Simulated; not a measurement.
# C2Rb2Pd, a composed functional: a self-consistent calculation at fixed positions

Program: an electronic-structure code (development build), plane waves with its own PAW datasets. The cell matches entry 1526412 of the Crystallography Open Database, at 1.044 times its volume per atom.

## Input

Lengths are in Å, energies in eV and positions fractional. Keys for the starting density, mixing and convergence are left out.

```yaml
crystal:
  lattice:
    - [2.717712, 4.707214, 0.0]
    - [-2.717712, 4.707214, 0.0]
    - [0.0, 0.0, 5.365123]
  atoms:
    - { symbol: C, position: [0.0, 0.0, 0.3809] }
    - { symbol: C, position: [0.0, 0.0, 0.6191] }
    - { symbol: Rb, position: [0.3333, 0.3334, 0.2775] }
    - { symbol: Rb, position: [0.6667, 0.6666, 0.7225] }
    - { symbol: Pd, position: [0.0, 0.0, 0.0] }
kpoints:
  mp_grid: { grid: [2, 2, 2], shift: [0, 0, 0] }
magnetization:
  spin_polarized: false
scf:
  occupations: { method: fermi_dirac }
hamiltonian:
  pseudopotentials: { kind: paw }
  xc:
    exchange: pbe
    correlation: pbe
    exx: { coeff: 0.167, omega: 0.21 }
basis:
  ecutwfc: 420
```

## Result

The hybrid ran on the mesh above. Its free energy and density were then corrected to a 4×4×4 mesh, by adding the change that a PBE run showed between the two meshes.

- Free energy: -14014.3260 eV per cell, -2802.8652 eV per atom (its zero depends on the PAW datasets)
- Valence electrons: 44
- k-points at the start of the run: 6
- Spin: not polarised

Electrons near each atom are the smooth valence density's integral over a sphere (radii in Å: C 1.06, Rb 1.40, Pd 1.40). The spheres may overlap, only waves up to 11 Å⁻¹ are summed, and the values aren't ionic charges.

| Atom | Electrons |
|---|---|
| C 1 | 4.20 |
| C 2 | 4.20 |
| Rb 3 | 7.47 |
| Rb 4 | 7.47 |
| Pd 5 | 17.51 |

Long-wave Fourier components of the smooth valence density, as its integral over the cell times exp(-iG·r), in electrons:

| h k l | d, Å | Re | Im |
|---|---|---|---|
| 0 0 1 | 5.365 | 8.31 | 0.00 |
| 0 1 0 | 4.707 | 15.5 | 0.00 |
| 1 0 0 | 4.707 | 15.5 | 0.00 |
| 1 1 0 | 4.707 | 15.5 | 0.00 |
| 0 1 1 | 3.538 | 1.34 | 0.00 |
| 0 1 -1 | 3.538 | 18.6 | 0.00 |
| 1 0 1 | 3.538 | 1.34 | 0.00 |
| 1 0 -1 | 3.538 | 18.6 | 0.00 |
| 1 1 1 | 3.538 | 18.6 | 0.00 |
| 1 1 -1 | 3.538 | 1.34 | 0.00 |
| 1 2 0 | 2.718 | 22.0 | 0.00 |
| 1 -1 0 | 2.718 | 22.0 | 0.00 |
| 2 1 0 | 2.718 | 22.0 | 0.00 |
| 0 0 2 | 2.683 | 4.28 | 0.00 |

This state isn't known to be the ground state.
